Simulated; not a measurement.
# CsHgBr3, PBE: a self-consistent calculation at fixed positions

Program: an electronic-structure code (development build), plane waves with its own PAW datasets. The cell is strained, with displaced atoms. It was generated, and needn't be a real material.

## Input

Lengths are in Å, energies in eV and positions fractional. Keys for the starting density, mixing and convergence are left out.

```yaml
crystal:
  lattice:
    - [5.608074, -0.107873, -0.012489]
    - [-0.107873, 5.876716, -0.135854]
    - [-0.012489, -0.135854, 5.760531]
  atoms:
    - { symbol: Cs, position: [0.010983, 0.004916, 0.976674] }
    - { symbol: Hg, position: [0.52787, 0.47824, 0.514183] }
    - { symbol: Br, position: [0.995769, 0.512133, 0.558224] }
    - { symbol: Br, position: [0.531447, 0.997418, 0.481377] }
    - { symbol: Br, position: [0.487784, 0.48461, 0.007138] }
kpoints:
  mp_grid: { grid: [3, 3, 3], shift: [0.0, 0.5, 0.5] }
magnetization:
  spin_polarized: false
scf:
  occupations: { method: fermi_dirac }
  lower_state_search: "off"
hamiltonian:
  pseudopotentials: { kind: paw }
  xc: pbe
basis:
  ecutwfc: 420
```

## Result

- Free energy: -27838.6384 eV per cell, -5567.7277 eV per atom (its zero depends on the PAW datasets)
- Energy extrapolated to zero smearing: -27838.6284 eV per cell
- Valence electrons: 50
- k-points at the start of the run: 14
- Spin: not polarised

Electrons near each atom are the smooth valence density's integral over a sphere (radii in Å: Cs 1.40, Hg 1.40, Br 1.40). The spheres may overlap, only waves up to 11 Å⁻¹ are summed, and the values aren't ionic charges.

| Atom | Electrons |
|---|---|
| Cs 1 | 6.67 |
| Hg 2 | 18.39 |
| Br 3 | 6.05 |
| Br 4 | 6.01 |
| Br 5 | 6.02 |

Long-wave Fourier components of the smooth valence density, as its integral over the cell times exp(-iG·r), in electrons:

| h k l | d, Å | Re | Im |
|---|---|---|---|
| 0 1 0 | 5.869 | -16.3 | -2.59 |
| 0 0 1 | 5.756 | -16.0 | 3.55 |
| 1 0 0 | 5.605 | -16.0 | 3.36 |
| 0 1 -1 | 4.209 | 15.1 | 3.67 |
| 1 -1 0 | 4.132 | 15.0 | -4.48 |
| 1 0 -1 | 4.027 | 15.4 | -5.83 |
| 0 1 1 | 4.016 | 14.9 | -1.38 |
| 1 0 1 | 4.004 | 15.0 | -2.62 |
| 1 1 0 | 3.979 | 15.2 | 0.69 |
| 1 -1 1 | 3.403 | 1.58 | 4.28 |
| 1 1 -1 | 3.329 | -0.13 | -0.77 |
| 1 -1 -1 | 3.312 | 0.03 | 2.83 |
| 1 1 1 | 3.220 | -0.26 | 0.74 |
| 0 2 0 | 2.934 | 22.7 | 3.33 |

This state isn't known to be the ground state.
